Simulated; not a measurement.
# O6TaYBa2, r2SCAN0: a self-consistent calculation at fixed positions

Program: an electronic-structure code (development build), plane waves with its own PAW datasets. The cell is strained, with displaced atoms. It was generated, and needn't be a real material.

## Input

Lengths are in Å, energies in eV and positions fractional. Keys for the starting density, mixing and convergence are left out.

```yaml
crystal:
  lattice:
    - [0.021925, 5.959334, 0.042973]
    - [5.949079, 0.021925, 0.032473]
    - [2.962472, 2.960153, -4.227114]
  atoms:
    - { symbol: O, position: [0.287385, 0.248393, 0.988617] }
    - { symbol: O, position: [0.24944, 0.716724, 0.98873] }
    - { symbol: O, position: [0.721012, 0.761276, 0.985314] }
    - { symbol: O, position: [0.757618, 0.282348, 7.2e-05] }
    - { symbol: Ta, position: [0.504341, 0.490649, 0.015519] }
    - { symbol: O, position: [0.269388, 0.260758, 0.464904] }
    - { symbol: O, position: [0.725732, 0.69935, 0.561854] }
    - { symbol: "Y", position: [0.994249, 0.980166, 0.014051] }
    - { symbol: Ba, position: [0.740901, 0.23158, 0.518169] }
    - { symbol: Ba, position: [0.275462, 0.763068, 0.475367] }
kpoints:
  mp_grid: { grid: [2, 2, 3], shift: [0, 0, 0] }
magnetization:
  spin_polarized: false
scf:
  occupations: { method: fermi_dirac, width: 0.0976 }
hamiltonian:
  pseudopotentials: { kind: paw }
  xc: r2scan0
basis:
  ecutwfc: 500
```

## Result

The hybrid ran on the mesh above. Its free energy and density were then corrected to a 4×4×4 mesh, by adding the change that an r2SCAN run showed between the two meshes.

- Free energy: -29156.5358 eV per cell, -2915.6536 eV per atom (its zero depends on the PAW datasets)
- Valence electrons: 80
- k-points at the start of the run: 8
- Spin: not polarised

Electrons near each atom are the smooth valence density's integral over a sphere (radii in Å: O 0.95, Ta 1.40, Y 1.40, Ba 1.40). The spheres may overlap, only waves up to 11 Å⁻¹ are summed, and the values aren't ionic charges.

| Atom | Electrons |
|---|---|
| O 1 | 5.76 |
| O 2 | 5.79 |
| O 3 | 5.83 |
| O 4 | 5.81 |
| Ta 5 | 12.00 |
| O 6 | 5.81 |
| O 7 | 5.80 |
| Y 8 | 9.02 |
| Ba 9 | 7.34 |
| Ba 10 | 7.33 |

Long-wave Fourier components of the smooth valence density, as the integral over the cell of the density times exp(-iG·r), in electrons:

| h k l | d, Å | Re | Im |
|---|---|---|---|
| 1 0 0 | 4.918 | -6.53 | 0.60 |
| 0 1 0 | 4.904 | -4.36 | 0.13 |
| 0 1 1 | 4.855 | -4.72 | 0.48 |
| 1 0 1 | 4.852 | -5.43 | 0.68 |
| 0 0 1 | 4.264 | 16.1 | 0.44 |
| 1 1 1 | 4.225 | 15.2 | 0.61 |
| 1 -1 0 | 4.195 | 15.2 | -1.50 |
| 1 1 0 | 3.029 | 9.63 | -0.07 |
| 1 -1 -1 | 2.994 | 9.30 | -0.46 |
| 1 -1 1 | 2.987 | 9.37 | -0.07 |
| 2 0 1 | 2.979 | 9.81 | -2.26 |
| 1 1 2 | 2.975 | 9.09 | -1.35 |
| 0 2 1 | 2.974 | 9.73 | 2.32 |
| 1 0 -1 | 2.580 | 2.11 | 0.61 |

This state isn't known to be the ground state.
